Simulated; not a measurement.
# O6Ba2Te2, r2SCAN: a self-consistent calculation at fixed positions

Program: an electronic-structure code (development build), plane waves with its own PAW datasets. The cell is strained, with displaced atoms. It was generated, and needn't be a real material.

## Input

Lengths are in Å, energies in eV and positions fractional. Keys for the starting density, mixing and convergence are left out.

```yaml
crystal:
  lattice:
    - [4.806062, 0.15572, 0.049537]
    - [0.19975, 6.058594, 0.010542]
    - [-2.007806, -0.055327, 6.781012]
  atoms:
    - { symbol: O, position: [0.157615, 0.012943, 0.311835] }
    - { symbol: O, position: [0.810665, 0.508514, 0.671409] }
    - { symbol: O, position: [0.819507, 0.995492, 0.731044] }
    - { symbol: O, position: [0.196767, 0.478082, 0.32724] }
    - { symbol: O, position: [0.682293, 0.246735, 0.115544] }
    - { symbol: O, position: [0.360379, 0.749248, 0.898452] }
    - { symbol: Ba, position: [0.335385, 0.280082, 0.68369] }
    - { symbol: Ba, position: [0.669602, 0.74106, 0.347222] }
    - { symbol: Te, position: [0.104592, 0.27283, 0.161503] }
    - { symbol: Te, position: [0.919818, 0.720701, 0.81467] }
kpoints:
  mp_grid: { grid: [4, 3, 3], shift: [0.5, 0.5, 0.0] }
magnetization:
  spin_polarized: false
scf:
  occupations: { method: gaussian, width: 0.1557 }
  lower_state_search: "off"
hamiltonian:
  pseudopotentials: { kind: paw }
  xc: r2scan
basis:
  ecutwfc: 500
```

## Result

- Free energy: -29330.6202 eV per cell, -2933.0620 eV per atom (its zero depends on the PAW datasets)
- Energy extrapolated to zero smearing: -29330.6202 eV per cell
- Valence electrons: 88
- k-points at the start of the run: 18
- Spin: not polarised

Electrons near each atom are the smooth valence density's integral over a sphere (radii in Å: O 0.95, Ba 1.40, Te 1.40). The spheres may overlap, only waves up to 11 Å⁻¹ are summed, and the values aren't ionic charges.

| Atom | Electrons |
|---|---|
| O 1 | 5.72 |
| O 2 | 6.00 |
| O 3 | 5.80 |
| O 4 | 5.93 |
| O 5 | 5.62 |
| O 6 | 5.56 |
| Ba 7 | 7.31 |
| Ba 8 | 7.31 |
| Te 9 | 15.14 |
| Te 10 | 15.56 |

Long-wave Fourier components of the smooth valence density, as the integral over the cell of the density times exp(-iG·r), in electrons:

| h k l | d, Å | Re | Im |
|---|---|---|---|
| 0 0 1 | 6.801 | 6.23 | 1.61 |
| 0 1 0 | 6.049 | -5.93 | -0.77 |
| 1 0 0 | 4.615 | 17.6 | -0.41 |
| 0 1 1 | 4.526 | -17.9 | -2.94 |
| 0 1 -1 | 4.514 | 20.4 | -0.86 |
| 1 0 -1 | 4.423 | 19.2 | -1.22 |
| 1 1 0 | 3.787 | -13.9 | 0.56 |
| 1 1 -1 | 3.675 | 20.4 | 0.39 |
| 1 -1 0 | 3.562 | 11.0 | 1.48 |
| 1 -1 -1 | 3.474 | -23.2 | 3.48 |
| 1 0 1 | 3.410 | -11.5 | -0.39 |
| 0 0 2 | 3.401 | -27.0 | 1.29 |
| 1 0 -2 | 3.186 | -18.4 | -0.54 |
| 1 1 1 | 3.034 | -9.64 | -0.65 |

This state isn't known to be the ground state.
